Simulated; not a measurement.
# Hf2Co4, a composed functional: a self-consistent calculation at fixed positions

Program: an electronic-structure code (development build), plane waves with its own PAW datasets. The cell matches entry 1524140 of the Crystallography Open Database, at 0.993 times its volume per atom.

## Input

Lengths are in Å, energies in eV and positions fractional. Keys for the starting density, mixing and convergence are left out.

```yaml
crystal:
  lattice:
    - [0.0, 3.440908, 3.440908]
    - [3.440908, 0.0, 3.440908]
    - [3.440908, 3.440908, 0.0]
  atoms:
    - { symbol: Hf, position: [0.0, 0.0, 0.0] }
    - { symbol: Hf, position: [0.25, 0.25, 0.25] }
    - { symbol: Co, position: [0.625, 0.625, 0.625] }
    - { symbol: Co, position: [0.125, 0.625, 0.625] }
    - { symbol: Co, position: [0.625, 0.625, 0.125] }
    - { symbol: Co, position: [0.625, 0.125, 0.625] }
kpoints:
  mp_grid: { grid: [3, 3, 3], shift: [0, 0, 0] }
magnetization:
  spin_polarized: false
scf:
  occupations: { method: gaussian, width: 0.022 }
hamiltonian:
  pseudopotentials: { kind: paw }
  xc:
    exchange: pbe
    correlation: pbe
    exx: { coeff: 0.163, omega: 0.271 }
basis:
  ecutwfc: 420
```

## Result

The hybrid ran on the mesh above. Its free energy and density were then corrected to a 5×5×5 mesh, by adding the change that a PBE run showed between the two meshes.

- Free energy: -51941.9815 eV per cell, -8656.9969 eV per atom (its zero depends on the PAW datasets)
- Valence electrons: 120
- k-points at the start of the run: 4
- Spin: not polarised

Electrons near each atom are the smooth valence density's integral over a sphere (radii in Å: Hf 1.40, Co 1.39). The spheres may overlap, only waves up to 11 Å⁻¹ are summed, and the values aren't ionic charges.

| Atom | Electrons |
|---|---|
| Hf 1 | 23.99 |
| Hf 2 | 23.99 |
| Co 3 | 17.18 |
| Co 4 | 17.18 |
| Co 5 | 17.18 |
| Co 6 | 17.18 |

Long-wave Fourier components of the smooth valence density, as its integral over the cell times exp(-iG·r), in electrons:

| h k l | d, Å | Re | Im |
|---|---|---|---|
| 0 0 1 | 3.973 | 0.10 | -0.10 |
| 0 1 0 | 3.973 | 0.10 | -0.10 |
| 1 0 0 | 3.973 | 0.10 | -0.10 |
| 1 1 1 | 3.973 | 0.10 | 0.10 |
| 0 1 -1 | 2.433 | 29.5 | 0.00 |
| 1 0 -1 | 2.433 | 29.5 | 0.00 |
| 1 1 2 | 2.433 | 29.5 | 0.00 |
| 1 -1 0 | 2.433 | 29.5 | 0.00 |
| 1 2 1 | 2.433 | 29.5 | 0.00 |
| 2 1 1 | 2.433 | 29.5 | 0.00 |
| 0 1 2 | 2.075 | 26.6 | 26.6 |
| 0 2 1 | 2.075 | 26.6 | 26.6 |
| 1 0 2 | 2.075 | 26.6 | 26.6 |
| 1 1 -1 | 2.075 | 26.6 | -26.6 |

This state isn't known to be the ground state.
